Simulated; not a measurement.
# F6CaYRb2, r2SCAN: a self-consistent calculation at fixed positions

Program: an electronic-structure code (development build), plane waves with its own PAW datasets. The cell is a known structure type with other elements put in, at an estimated volume. It was generated, and needn't be a real material.

## Input

Lengths are in Å, energies in eV and positions fractional. Keys for the starting density, mixing and convergence are left out.

```yaml
crystal:
  lattice:
    - [0.0, 4.442393, 4.442393]
    - [4.442393, 0.0, 4.442393]
    - [4.442393, 4.442393, 0.0]
  atoms:
    - { symbol: F, position: [0.756, 0.244, 0.244] }
    - { symbol: F, position: [0.244, 0.756, 0.244] }
    - { symbol: F, position: [0.244, 0.756, 0.756] }
    - { symbol: F, position: [0.756, 0.244, 0.756] }
    - { symbol: F, position: [0.244, 0.244, 0.756] }
    - { symbol: F, position: [0.756, 0.756, 0.244] }
    - { symbol: Ca, position: [0.5, 0.5, 0.5] }
    - { symbol: "Y", position: [0.0, 0.0, 0.0] }
    - { symbol: Rb, position: [0.25, 0.25, 0.25] }
    - { symbol: Rb, position: [0.75, 0.75, 0.75] }
kpoints:
  mp_grid: { grid: [4, 4, 4], shift: [0.0, 0.0, 0.0] }
magnetization:
  spin_polarized: false
scf:
  occupations: { method: fermi_dirac }
  lower_state_search: "off"
hamiltonian:
  pseudopotentials: { kind: paw }
  xc: r2scan
basis:
  ecutwfc: 500
```

## Result

- Free energy: -17113.3388 eV per cell, -1711.3339 eV per atom (its zero depends on the PAW datasets)
- Energy extrapolated to zero smearing: -17113.2837 eV per cell
- Valence electrons: 81
- k-points at the start of the run: 8
- Spin: not polarised

Electrons near each atom are the smooth valence density's integral over a sphere (radii in Å: F 0.96, Ca 1.40, Y 1.40, Rb 1.40). The spheres may overlap, only waves up to 11 Å⁻¹ are summed, and the values aren't ionic charges.

| Atom | Electrons |
|---|---|
| F 1 | 6.76 |
| F 2 | 6.76 |
| F 3 | 6.76 |
| F 4 | 6.76 |
| F 5 | 6.76 |
| F 6 | 6.76 |
| Ca 7 | 8.58 |
| Y 8 | 9.12 |
| Rb 9 | 7.48 |
| Rb 10 | 7.48 |

Long-wave Fourier components of the smooth valence density, as its integral over the cell times exp(-iG·r), in electrons:

| h k l | d, Å | Re | Im |
|---|---|---|---|
| 0 0 1 | 5.130 | 1.74 | 0.00 |
| 0 1 0 | 5.130 | 1.74 | 0.00 |
| 1 0 0 | 5.130 | 1.74 | 0.00 |
| 1 1 1 | 5.130 | 1.74 | 0.00 |
| 0 1 1 | 4.442 | 15.3 | 0.00 |
| 1 0 1 | 4.442 | 15.3 | 0.00 |
| 1 1 0 | 4.442 | 15.3 | 0.00 |
| 1 2 1 | 3.141 | 8.87 | 0.00 |
| 2 1 1 | 3.141 | 8.87 | 0.00 |
| 0 1 -1 | 3.141 | 8.87 | 0.00 |
| 1 0 -1 | 3.141 | 8.87 | 0.00 |
| 1 1 2 | 3.141 | 8.87 | 0.00 |
| 1 -1 0 | 3.141 | 8.87 | 0.00 |
| 0 1 2 | 2.679 | -0.87 | 0.00 |

This state isn't known to be the ground state.
